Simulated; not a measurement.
# Bi4H2, PBEsol: a self-consistent calculation at fixed positions

Program: an electronic-structure code (development build), plane waves with its own PAW datasets. The cell is a known structure type with other elements put in, at an estimated volume. It was generated, and needn't be a real material.

## Input

Lengths are in Å, energies in eV and positions fractional. Keys for the starting density, mixing and convergence are left out.

```yaml
crystal:
  lattice:
    - [1.774498, 3.073515, 0.0]
    - [-1.774498, 3.073515, 0.0]
    - [0.0, -2.04901, 12.7317]
  atoms:
    - { symbol: Bi, position: [0.29, 0.29, 0.87] }
    - { symbol: Bi, position: [0.71, 0.71, 0.13] }
    - { symbol: Bi, position: [0.123, 0.123, 0.369] }
    - { symbol: Bi, position: [0.877, 0.877, 0.631] }
    - { symbol: H, position: [0.417, 0.417, 0.251] }
    - { symbol: H, position: [0.583, 0.583, 0.749] }
kpoints:
  mp_grid: { grid: [6, 6, 2], shift: [0.0, 0.0, 0.0] }
magnetization:
  spin_polarized: false
scf:
  occupations: { method: cold, width: 0.1943 }
  lower_state_search: "off"
hamiltonian:
  pseudopotentials: { kind: paw }
  xc: pbesol
total_charge: -1
basis:
  ecutwfc: 420
```

## Result

- Free energy: -48985.7398 eV per cell, -8164.2900 eV per atom (its zero depends on the PAW datasets)
- Energy extrapolated to zero smearing: -48985.7339 eV per cell
- Valence electrons: 63
- k-points at the start of the run: 26
- Spin: not polarised

Electrons near each atom are the smooth valence density's integral over a sphere (radii in Å: Bi 1.40, H 0.66). The spheres may overlap, only waves up to 11 Å⁻¹ are summed, and the values aren't ionic charges.

| Atom | Electrons |
|---|---|
| Bi 1 | 12.79 |
| Bi 2 | 12.79 |
| Bi 3 | 12.78 |
| Bi 4 | 12.78 |
| H 5 | 0.54 |
| H 6 | 0.54 |

Long-wave Fourier components of the smooth valence density, as its integral over the cell times exp(-iG·r), in electrons:

| h k l | d, Å | Re | Im |
|---|---|---|---|
| 0 0 1 | 12.732 | 0.12 | 0.00 |
| 0 0 2 | 6.366 | -5.30 | 0.00 |
| 0 0 3 | 4.244 | 0.27 | 0.00 |
| 0 0 4 | 3.183 | -31.6 | 0.00 |
| 1 0 0 | 3.064 | 6.36 | 0.00 |
| 0 1 0 | 3.064 | 6.36 | 0.00 |
| 1 1 -1 | 3.064 | 6.35 | 0.00 |
| 1 0 -1 | 3.034 | -12.9 | 0.00 |
| 0 1 -1 | 3.034 | -12.9 | 0.00 |
| 1 1 0 | 3.034 | -12.9 | 0.00 |
| 1 0 1 | 2.926 | -7.69 | 0.00 |
| 0 1 1 | 2.926 | -7.69 | 0.00 |
| 1 1 -2 | 2.926 | -7.68 | 0.00 |
| 1 0 -2 | 2.851 | -24.1 | 0.00 |

This state isn't known to be the ground state.
